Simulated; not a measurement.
# Ag4Sn4Dy4, PBE: a self-consistent calculation at fixed positions

Program: an electronic-structure code (development build), plane waves with its own PAW datasets. The cell is a crystal's, with a point defect. It was generated, and needn't be a real material.

## Input

Lengths are in Å, energies in eV and positions fractional. Keys for the starting density, mixing and convergence are left out.

```yaml
crystal:
  lattice:
    - [7.201135, 4.530665, -0.110968]
    - [-2.311897, 4.377411, -0.154278]
    - [0.03396, -0.259765, 7.247675]
  atoms:
    - { symbol: Ag, position: [0.332982, 0.013374, 0.318434] }
    - { symbol: Ag, position: [0.836977, 0.499896, 0.305344] }
    - { symbol: Ag, position: [0.165213, 0.496527, 0.81379] }
    - { symbol: Ag, position: [0.668878, 0.005485, 0.813785] }
    - { symbol: Sn, position: [0.335861, 0.011727, 0.730936] }
    - { symbol: Dy, position: [0.843677, 0.494146, 0.725301] }
    - { symbol: Sn, position: [0.167934, 0.509238, 0.230739] }
    - { symbol: Sn, position: [0.667003, 0.005021, 0.213663] }
    - { symbol: Dy, position: [0.991722, 0.01368, 0.010204] }
    - { symbol: Dy, position: [0.503295, 0.505522, 0.994657] }
    - { symbol: Dy, position: [0.999226, 0.003083, 0.498133] }
    - { symbol: Sn, position: [0.504865, 0.505407, 0.509808] }
kpoints:
  mp_grid: { grid: [2, 4, 3], shift: [0.5, 0.0, 0.0] }
magnetization:
  spin_polarized: false
scf:
  occupations: { method: fermi_dirac }
  lower_state_search: "off"
hamiltonian:
  pseudopotentials: { kind: paw }
  xc: pbe
basis:
  ecutwfc: 420
```

## Result

- Free energy: -96869.5467 eV per cell, -8072.4622 eV per atom (its zero depends on the PAW datasets)
- Energy extrapolated to zero smearing: -96867.9741 eV per cell
- Valence electrons: 212
- k-points at the start of the run: 12
- Spin: not polarised

Electrons near each atom are the smooth valence density's integral over a sphere (radii in Å: Ag 1.40, Sn 1.40, Dy 1.40). The spheres may overlap, only waves up to 11 Å⁻¹ are summed, and the values aren't ionic charges.

| Atom | Electrons |
|---|---|
| Ag 1 | 18.04 |
| Ag 2 | 18.10 |
| Ag 3 | 18.14 |
| Ag 4 | 18.16 |
| Sn 5 | 12.25 |
| Dy 6 | 18.01 |
| Sn 7 | 12.25 |
| Sn 8 | 12.27 |
| Dy 9 | 17.89 |
| Dy 10 | 17.87 |
| Dy 11 | 17.91 |
| Sn 12 | 12.10 |

Long-wave Fourier components of the smooth valence density, as the integral over the cell of the density times exp(-iG·r), in electrons:

| h k l | d, Å | Re | Im |
|---|---|---|---|
| 1 0 0 | 8.482 | 10.1 | 6.15 |
| 0 0 1 | 7.235 | 6.02 | 5.55 |
| 1 0 -1 | 5.569 | -2.00 | 1.65 |
| 1 0 1 | 5.442 | -10.3 | 2.59 |
| 0 1 0 | 4.929 | 0.02 | -4.20 |
| 1 1 0 | 4.406 | 1.26 | -4.46 |
| 2 0 0 | 4.241 | 4.83 | 6.35 |
| 0 1 -1 | 4.198 | -5.11 | 6.06 |
| 1 -1 0 | 4.130 | 1.66 | -1.93 |
| 0 1 1 | 3.959 | -2.88 | -6.85 |
| 1 1 -1 | 3.883 | 14.3 | 27.8 |
| 2 0 -1 | 3.696 | -4.45 | -22.9 |
| 1 1 1 | 3.654 | -3.10 | 21.2 |
| 1 -1 1 | 3.653 | -6.02 | 23.3 |

This state isn't known to be the ground state. Spin polarisation was switched off, and a magnetic state may lie much lower.
